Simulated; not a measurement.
# F6KLuCs2, a composed functional: a self-consistent calculation at fixed positions

Program: an electronic-structure code (development build), plane waves with its own PAW datasets. The cell is a known structure type with other elements put in, at an estimated volume. It was generated, and needn't be a real material.

## Input

Lengths are in Å, energies in eV and positions fractional. Keys for the starting density, mixing and convergence are left out.

```yaml
crystal:
  lattice:
    - [0.0, 4.550049, 4.550049]
    - [4.550049, 0.0, 4.550049]
    - [4.550049, 4.550049, 0.0]
  atoms:
    - { symbol: F, position: [0.785, 0.215, 0.215] }
    - { symbol: F, position: [0.215, 0.785, 0.215] }
    - { symbol: F, position: [0.215, 0.785, 0.785] }
    - { symbol: F, position: [0.785, 0.215, 0.785] }
    - { symbol: F, position: [0.215, 0.215, 0.785] }
    - { symbol: F, position: [0.785, 0.785, 0.215] }
    - { symbol: K, position: [0.5, 0.5, 0.5] }
    - { symbol: Lu, position: [0.0, 0.0, 0.0] }
    - { symbol: Cs, position: [0.25, 0.25, 0.25] }
    - { symbol: Cs, position: [0.75, 0.75, 0.75] }
kpoints:
  mp_grid: { grid: [2, 2, 2], shift: [0, 0, 0] }
magnetization:
  spin_polarized: false
scf:
  occupations: { method: fermi_dirac, width: 0.0384 }
hamiltonian:
  pseudopotentials: { kind: paw }
  xc: { exchange: pbe, correlation: pbe, exx: { coeff: 0.244 } }
basis:
  ecutwfc: 420
```

## Result

The hybrid ran on the mesh above. Its free energy and density were then corrected to a 4×4×4 mesh, by adding the change that a PBE run showed between the two meshes.

- Free energy: -32482.8068 eV per cell, -3248.2807 eV per atom (its zero depends on the PAW datasets)
- Valence electrons: 94
- k-points at the start of the run: 3
- Spin: not polarised

Electrons near each atom are the smooth valence density's integral over a sphere (radii in Å: F 0.96, K 1.40, Lu 1.40, Cs 1.40). The spheres may overlap, only waves up to 11 Å⁻¹ are summed, and the values aren't ionic charges.

| Atom | Electrons |
|---|---|
| F 1 | 6.82 |
| F 2 | 6.82 |
| F 3 | 6.82 |
| F 4 | 6.82 |
| F 5 | 6.82 |
| F 6 | 6.82 |
| K 7 | 7.87 |
| Lu 8 | 24.24 |
| Cs 9 | 6.71 |
| Cs 10 | 6.71 |

Long-wave Fourier components of the smooth valence density, as its integral over the cell times exp(-iG·r), in electrons:

| h k l | d, Å | Re | Im |
|---|---|---|---|
| 0 1 0 | 5.254 | 23.0 | 0.00 |
| 1 0 0 | 5.254 | 23.0 | 0.00 |
| 1 1 1 | 5.254 | 23.0 | 0.00 |
| 0 0 1 | 5.254 | 23.0 | 0.00 |
| 0 1 1 | 4.550 | 30.8 | 0.00 |
| 1 0 1 | 4.550 | 30.8 | 0.00 |
| 1 1 0 | 4.550 | 30.8 | 0.00 |
| 1 -1 0 | 3.217 | 20.8 | 0.00 |
| 1 2 1 | 3.217 | 20.8 | 0.00 |
| 2 1 1 | 3.217 | 20.8 | 0.00 |
| 0 1 -1 | 3.217 | 20.8 | 0.00 |
| 1 0 -1 | 3.217 | 20.8 | 0.00 |
| 1 1 2 | 3.217 | 20.8 | 0.00 |
| 0 2 1 | 2.744 | 9.87 | 0.00 |

This state isn't known to be the ground state.
